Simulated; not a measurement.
# IrRhBr4, r2SCAN: a self-consistent calculation at fixed positions

Program: an electronic-structure code (development build), plane waves with its own PAW datasets. The cell is a crystal's, with a point defect. It was generated, and needn't be a real material.

## Input

Lengths are in Å, energies in eV and positions fractional. Keys for the starting density, mixing and convergence are left out.

```yaml
crystal:
  lattice:
    - [3.358836, 5.322621, -0.226978]
    - [3.480842, -1.858602, -0.063968]
    - [0.030071, 1.941203, -6.587804]
  atoms:
    - { symbol: Ir, position: [0.993104, 0.985599, 0.009054] }
    - { symbol: Rh, position: [0.502918, 0.501074, 0.001996] }
    - { symbol: Br, position: [0.364641, 0.861522, 0.761671] }
    - { symbol: Br, position: [0.863372, 0.351001, 0.757828] }
    - { symbol: Br, position: [0.136175, 0.65899, 0.246958] }
    - { symbol: Br, position: [0.639465, 0.145812, 0.245129] }
kpoints:
  mp_grid: { grid: [3, 5, 3], shift: [0.5, 0.5, 0.0] }
magnetization:
  spin_polarized: false
scf:
  occupations: { method: fermi_dirac, width: 0.0144 }
  lower_state_search: "off"
hamiltonian:
  pseudopotentials: { kind: paw }
  xc: r2scan
basis:
  ecutwfc: 500
```

## Result

- Free energy: -29535.1882 eV per cell, -4922.5314 eV per atom (its zero depends on the PAW datasets)
- Energy extrapolated to zero smearing: -29535.1863 eV per cell
- Valence electrons: 62
- k-points at the start of the run: 23
- Spin: not polarised

Electrons near each atom are the smooth valence density's integral over a sphere (radii in Å: Ir 1.40, Rh 1.40, Br 1.40). The spheres may overlap, only waves up to 11 Å⁻¹ are summed, and the values aren't ionic charges.

| Atom | Electrons |
|---|---|
| Ir 1 | 15.85 |
| Rh 2 | 16.09 |
| Br 3 | 6.13 |
| Br 4 | 6.12 |
| Br 5 | 6.15 |
| Br 6 | 6.19 |

Long-wave Fourier components of the smooth valence density, as its integral over the cell times exp(-iG·r), in electrons:

| h k l | d, Å | Re | Im |
|---|---|---|---|
| 0 0 1 | 6.537 | 31.2 | -1.05 |
| 1 0 0 | 6.017 | -0.21 | 1.01 |
| 1 0 1 | 5.238 | -0.41 | 0.08 |
| 1 0 -1 | 3.905 | -0.71 | 1.37 |
| 0 1 0 | 3.897 | -0.10 | 1.22 |
| 0 1 -1 | 3.574 | -0.98 | 1.72 |
| 1 1 0 | 3.448 | 25.9 | 1.07 |
| 1 0 2 | 3.296 | -0.54 | -0.40 |
| 0 0 2 | 3.268 | 9.15 | -1.07 |
| 0 1 1 | 3.159 | -0.35 | 0.52 |
| 1 -1 1 | 3.152 | 20.1 | -1.37 |
| 1 -1 0 | 3.119 | 9.24 | -0.88 |
| 1 1 1 | 3.102 | 32.6 | -0.21 |
| 2 0 1 | 3.090 | 9.27 | 0.11 |

This state isn't known to be the ground state.
